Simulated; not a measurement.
# Ag2Ge2Ho2, PBEsol with spin-orbit coupling: a self-consistent calculation at fixed positions

Program: an electronic-structure code (development build), plane waves with its own PAW datasets. The cell is a known structure type with other elements put in, at an estimated volume. It was generated, and needn't be a real material.

## Input

Lengths are in Å, energies in eV and positions fractional. Keys for the starting density, mixing and convergence are left out.

```yaml
crystal:
  lattice:
    - [4.285023, 0.0, 0.0]
    - [-2.142512, 3.710942, 0.0]
    - [0.0, 0.0, 7.618164]
  atoms:
    - { symbol: Ag, position: [0.3333, 0.6667, 0.25] }
    - { symbol: Ag, position: [0.6666, 0.3333, 0.75] }
    - { symbol: Ge, position: [0.3333, 0.6667, 0.75] }
    - { symbol: Ge, position: [0.6666, 0.3333, 0.25] }
    - { symbol: Ho, position: [0.0, 0.0, 0.0], spin: 4, spin_axis: [1.0, 0.0, 0.0] }
    - { symbol: Ho, position: [0.0, 0.0, 0.5], spin: 4, spin_axis: [1.0, 0.0, 0.0] }
kpoints:
  mp_grid: { grid: [5, 5, 3], shift: [0.0, 0.0, 0.0] }
magnetization:
  noncollinear: true
  spin_orbit: true
scf:
  occupations: { method: fermi_dirac }
hamiltonian:
  pseudopotentials: { kind: paw_fr }
  xc: pbesol
basis:
  ecutwfc: 420
```

## Result

- Free energy: -46001.2303 eV per cell, -7666.8717 eV per atom (its zero depends on the PAW datasets)
- Energy extrapolated to zero smearing: -46001.0996 eV per cell
- Valence electrons: 108
- k-points at the start of the run: 22
- Spin: spinor wavefunctions
- Total spin moment of the cell: about (7.0, 0.0, 0.0) μB

Electrons near each atom are the smooth valence density's integral over a sphere (radii in Å: Ag 1.40, Ge 1.40, Ho 1.40). The spheres may overlap, only waves up to 11 Å⁻¹ are summed, and the values aren't ionic charges. The spin moments are the program's own, under a smooth weight round each atom that overlaps its neighbours', so an atom can show some of a neighbour's spin and they needn't add up to the total.

| Atom | Electrons | Spin moment (x, y, z), μB |
|---|---|---|
| Ag 1 | 18.40 | 0.01, 0.00, 0.00 |
| Ag 2 | 18.40 | 0.01, 0.00, 0.00 |
| Ge 3 | 13.20 | 0.01, 0.00, 0.00 |
| Ge 4 | 13.20 | 0.01, 0.00, 0.00 |
| Ho 5 | 18.84 | 3.31, 0.00, 0.00 |
| Ho 6 | 18.84 | 3.31, 0.00, 0.00 |

Long-wave Fourier components of the smooth valence density, as the integral over the cell of the density times exp(-iG·r), in electrons:

| h k l | d, Å | Re | Im |
|---|---|---|---|
| 0 0 2 | 3.809 | -19.9 | 0.00 |
| 0 1 0 | 3.711 | 5.39 | 0.00 |
| 1 0 0 | 3.711 | 5.38 | -0.01 |
| 1 -1 0 | 3.711 | 5.38 | -0.01 |
| 0 1 1 | 3.336 | 5.60 | 0.00 |
| 0 1 -1 | 3.336 | -5.60 | 0.00 |
| 1 -1 1 | 3.336 | 5.60 | 0.00 |
| 1 -1 -1 | 3.336 | -5.60 | 0.00 |
| 1 0 1 | 3.336 | -5.60 | 0.00 |
| 1 0 -1 | 3.336 | 5.60 | 0.00 |
| 0 1 2 | 2.658 | 45.0 | 0.00 |
| 0 1 -2 | 2.658 | 45.0 | 0.00 |
| 1 0 2 | 2.658 | 45.0 | 0.01 |
| 1 0 -2 | 2.658 | 45.0 | 0.01 |

This state isn't known to be the ground state. An open f shell has many self-consistent states, and a run often ends in a higher one.
